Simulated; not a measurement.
# O8Cs4Se2Li2, r2SCAN: a self-consistent calculation at fixed positions

Program: an electronic-structure code (development build), plane waves with its own PAW datasets. The cell is a known structure type with other elements put in, then strained and with its atoms displaced. It was generated, and needn't be a real material.

## Input

Lengths are in Å, energies in eV and positions fractional. Keys for the starting density, mixing and convergence are left out.

```yaml
crystal:
  lattice:
    - [5.743202, 0.073125, 0.010062]
    - [2.7966, -6.265489, 0.005007]
    - [-0.01383, -3.2e-05, -8.497871]
  atoms:
    - { symbol: O, position: [0.355422, 0.277079, 0.361086] }
    - { symbol: O, position: [0.638034, 0.722625, 0.868705] }
    - { symbol: Cs, position: [0.405764, 0.19635, 0.003816] }
    - { symbol: Cs, position: [0.603506, 0.795629, 0.499613] }
    - { symbol: O, position: [0.169865, 0.661255, 0.510973] }
    - { symbol: O, position: [0.835922, 0.342364, 0.016944] }
    - { symbol: Se, position: [0.299093, 0.393168, 0.55378] }
    - { symbol: Se, position: [0.691097, 0.608448, 0.049852] }
    - { symbol: Li, position: [0.799264, 0.402115, 0.763408] }
    - { symbol: Li, position: [0.191808, 0.587644, 0.270915] }
    - { symbol: O, position: [0.106068, 0.316847, 0.661471] }
    - { symbol: O, position: [0.894791, 0.670894, 0.163796] }
    - { symbol: O, position: [0.571944, 0.321188, 0.658123] }
    - { symbol: O, position: [0.41437, 0.674584, 0.154936] }
    - { symbol: Cs, position: [0.935764, 0.133044, 0.348919] }
    - { symbol: Cs, position: [0.070699, 0.865645, 0.848345] }
kpoints:
  mp_grid: { grid: [4, 3, 2], shift: [0.5, 0.5, 0.5] }
magnetization:
  spin_polarized: false
scf:
  occupations: { method: fermi_dirac }
  lower_state_search: "off"
hamiltonian:
  pseudopotentials: { kind: paw }
  xc: r2scan
basis:
  ecutwfc: 500
```

## Result

- Free energy: -38659.5532 eV per cell, -2416.2221 eV per atom (its zero depends on the PAW datasets)
- Energy extrapolated to zero smearing: -38659.4557 eV per cell
- Valence electrons: 122
- k-points at the start of the run: 12
- Spin: not polarised

Electrons near each atom are the smooth valence density's integral over a sphere (radii in Å: O 0.95, Cs 1.40, Se 1.40, Li 1.40). The spheres may overlap, only waves up to 11 Å⁻¹ are summed, and the values aren't ionic charges.

| Atom | Electrons |
|---|---|
| O 1 | 5.70 |
| O 2 | 5.77 |
| Cs 3 | 6.70 |
| Cs 4 | 6.70 |
| O 5 | 5.76 |
| O 6 | 5.77 |
| Se 7 | 17.40 |
| Se 8 | 17.56 |
| Li 9 | 3.64 |
| Li 10 | 3.73 |
| O 11 | 5.81 |
| O 12 | 5.78 |
| O 13 | 5.79 |
| O 14 | 5.74 |
| Cs 15 | 6.70 |
| Cs 16 | 6.70 |

Long-wave Fourier components of the smooth valence density, as its integral over the cell times exp(-iG·r), in electrons:

| h k l | d, Å | Re | Im |
|---|---|---|---|
| 0 0 1 | 8.498 | 0.14 | -0.26 |
| 0 1 0 | 6.301 | -31.5 | -0.12 |
| 1 0 0 | 5.274 | -8.76 | -0.93 |
| 1 1 0 | 5.177 | -9.54 | -0.40 |
| 0 1 -1 | 5.061 | -8.55 | 17.8 |
| 0 1 1 | 5.061 | 8.43 | 18.5 |
| 1 0 -1 | 4.487 | -3.94 | 30.6 |
| 1 0 1 | 4.475 | 1.71 | 29.9 |
| 1 1 -1 | 4.427 | 3.15 | -30.8 |
| 1 1 1 | 4.415 | -2.05 | -30.3 |
| 0 0 2 | 4.249 | 22.5 | -15.7 |
| 0 1 -2 | 3.523 | -10.6 | -21.2 |
| 0 1 2 | 3.523 | -12.6 | 23.6 |
| 1 -1 0 | 3.431 | 21.1 | 0.68 |

This state isn't known to be the ground state.
